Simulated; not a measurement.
# Ge, PBE: a self-consistent calculation at fixed positions

Program: an electronic-structure code (development build), plane waves with its own PAW datasets. The cell is a known structure type with other elements put in, at an estimated volume. It was generated, and needn't be a real material.

## Input

Lengths are in Å, energies in eV and positions fractional. Keys for the starting density, mixing and convergence are left out.

```yaml
crystal:
  lattice:
    - [0.0, 2.100859, 2.100859]
    - [2.100859, 0.0, 2.100859]
    - [2.100859, 2.100859, 0.0]
  atoms:
    - { symbol: Ge, position: [0.0, 0.0, 0.0] }
kpoints:
  mp_grid: { grid: [7, 7, 7], shift: [0.0, 0.0, 0.0] }
magnetization:
  spin_polarized: false
scf:
  occupations: { method: fermi_dirac }
  lower_state_search: "off"
hamiltonian:
  pseudopotentials: { kind: paw }
  xc: pbe
basis:
  ecutwfc: 420
```

## Result

- Free energy: -4294.6379 eV per cell, -4294.6379 eV per atom (its zero depends on the PAW datasets)
- Energy extrapolated to zero smearing: -4294.6308 eV per cell
- Valence electrons: 14
- k-points at the start of the run: 20
- Spin: not polarised

Electrons near each atom are the smooth valence density's integral over a sphere (radii in Å: Ge 1.40). The spheres may overlap, only waves up to 11 Å⁻¹ are summed, and the values aren't ionic charges.

| Atom | Electrons |
|---|---|
| Ge 1 | 12.69 |

Long-wave Fourier components of the smooth valence density, as its integral over the cell times exp(-iG·r), in electrons:

| h k l | d, Å | Re | Im |
|---|---|---|---|
| 0 0 1 | 2.426 | 8.40 | 0.00 |
| 0 1 0 | 2.426 | 8.40 | 0.00 |
| 1 0 0 | 2.426 | 8.40 | 0.00 |
| 1 1 1 | 2.426 | 8.40 | 0.00 |
| 0 1 1 | 2.101 | 7.56 | 0.00 |
| 1 0 1 | 2.101 | 7.56 | 0.00 |
| 1 1 0 | 2.101 | 7.56 | 0.00 |
| 0 1 -1 | 1.486 | 5.59 | 0.00 |
| 1 0 -1 | 1.486 | 5.59 | 0.00 |
| 1 1 2 | 1.486 | 5.59 | 0.00 |
| 1 2 1 | 1.486 | 5.59 | 0.00 |
| 1 -1 0 | 1.486 | 5.59 | 0.00 |
| 2 1 1 | 1.486 | 5.59 | 0.00 |
| 0 1 2 | 1.267 | 4.64 | 0.00 |

This state isn't known to be the ground state.
